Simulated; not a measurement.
# PtCoF6, r2SCAN +U: a self-consistent calculation at fixed positions

Program: an electronic-structure code (development build), plane waves with its own PAW datasets. The cell is strained, with displaced atoms. It was generated, and needn't be a real material.

## Input

Lengths are in Å, energies in eV and positions fractional. Keys for the starting density, mixing and convergence are left out.

```yaml
crystal:
  lattice:
    - [4.962742, -0.002145, -0.041957]
    - [-2.483229, 4.31234, 0.011514]
    - [-0.03739, -2.884237, 4.575395]
  atoms:
    - { symbol: Pt, position: [0.00591, 0.04239, 0.012946] }
    - { symbol: Co, position: [0.459418, 0.938655, 0.53416] }
    - { symbol: F, position: [0.267111, 0.917662, 0.734979] }
    - { symbol: F, position: [0.894273, 0.132727, 0.754889] }
    - { symbol: F, position: [0.694088, 0.523931, 0.78279] }
    - { symbol: F, position: [0.750797, 0.119899, 0.270681] }
    - { symbol: F, position: [0.184651, 0.876036, 0.268827] }
    - { symbol: F, position: [0.320608, 0.44096, 0.218721] }
kpoints:
  mp_grid: { grid: [5, 5, 4], shift: [0.0, 0.5, 0.0] }
magnetization:
  spin_polarized: true
scf:
  occupations: { method: methfessel_paxton, width: 0.1774 }
hamiltonian:
  pseudopotentials: { kind: paw }
  xc: r2scan
  hubbard: { projectors: atomic, sites: [{ species: Co, l: d, u_eff: 3.27 }] }
basis:
  ecutwfc: 500
```

## Result

- Free energy: -22515.0597 eV per cell, -2814.3825 eV per atom (its zero depends on the PAW datasets)
- Energy extrapolated to zero smearing: -22515.0597 eV per cell
- Valence electrons: 77
- k-points at the start of the run: 51
- Spin: collinear
- Total spin moment of the cell: about 3.0 μB

Electrons near each atom are the smooth valence density's integral over a sphere (radii in Å: Pt 1.40, Co 1.39, F 0.96). The spheres may overlap, only waves up to 11 Å⁻¹ are summed, and the values aren't ionic charges. The spin moments are the program's own, from other spheres that don't overlap.

| Atom | Electrons | Spin moment, μB |
|---|---|---|
| Pt 1 | 18.78 | 0.05 |
| Co 2 | 18.96 | 2.06 |
| F 3 | 7.15 | 0.07 |
| F 4 | 6.85 | 0.03 |
| F 5 | 6.81 | 0.01 |
| F 6 | 6.73 | 0.04 |
| F 7 | 6.77 | 0.04 |
| F 8 | 7.25 | 0.03 |

Eigenvalues of the Hubbard occupation matrices (spin up; spin down):

- Co 2 3d: 0.93 0.99 0.99 0.99 1.00; 0.14 0.15 0.28 0.95 0.99

Long-wave Fourier components of the smooth valence density, as the integral over the cell of the density times exp(-iG·r), in electrons:

| h k l | d, Å | Re | Im |
|---|---|---|---|
| 0 0 1 | 4.569 | 0.31 | 1.99 |
| 1 -1 0 | 4.120 | -3.19 | 3.39 |
| 0 1 -1 | 4.118 | -1.03 | -11.1 |
| 1 0 0 | 4.082 | 1.51 | -5.50 |
| 1 0 -1 | 3.670 | 31.4 | 5.20 |
| 0 1 0 | 3.642 | 30.4 | -0.72 |
| 1 -1 1 | 3.624 | 33.9 | -0.50 |
| 1 -1 -1 | 2.697 | 17.1 | 2.89 |
| 0 1 -2 | 2.688 | 12.0 | 8.77 |
| 1 0 1 | 2.658 | 13.2 | 1.80 |
| 1 -2 1 | 2.488 | 7.58 | -0.01 |
| 1 1 -1 | 2.486 | -1.19 | 7.20 |
| 2 -1 0 | 2.481 | 9.68 | 5.96 |
| 1 0 -2 | 2.329 | 2.65 | -5.52 |

This state isn't known to be the ground state.
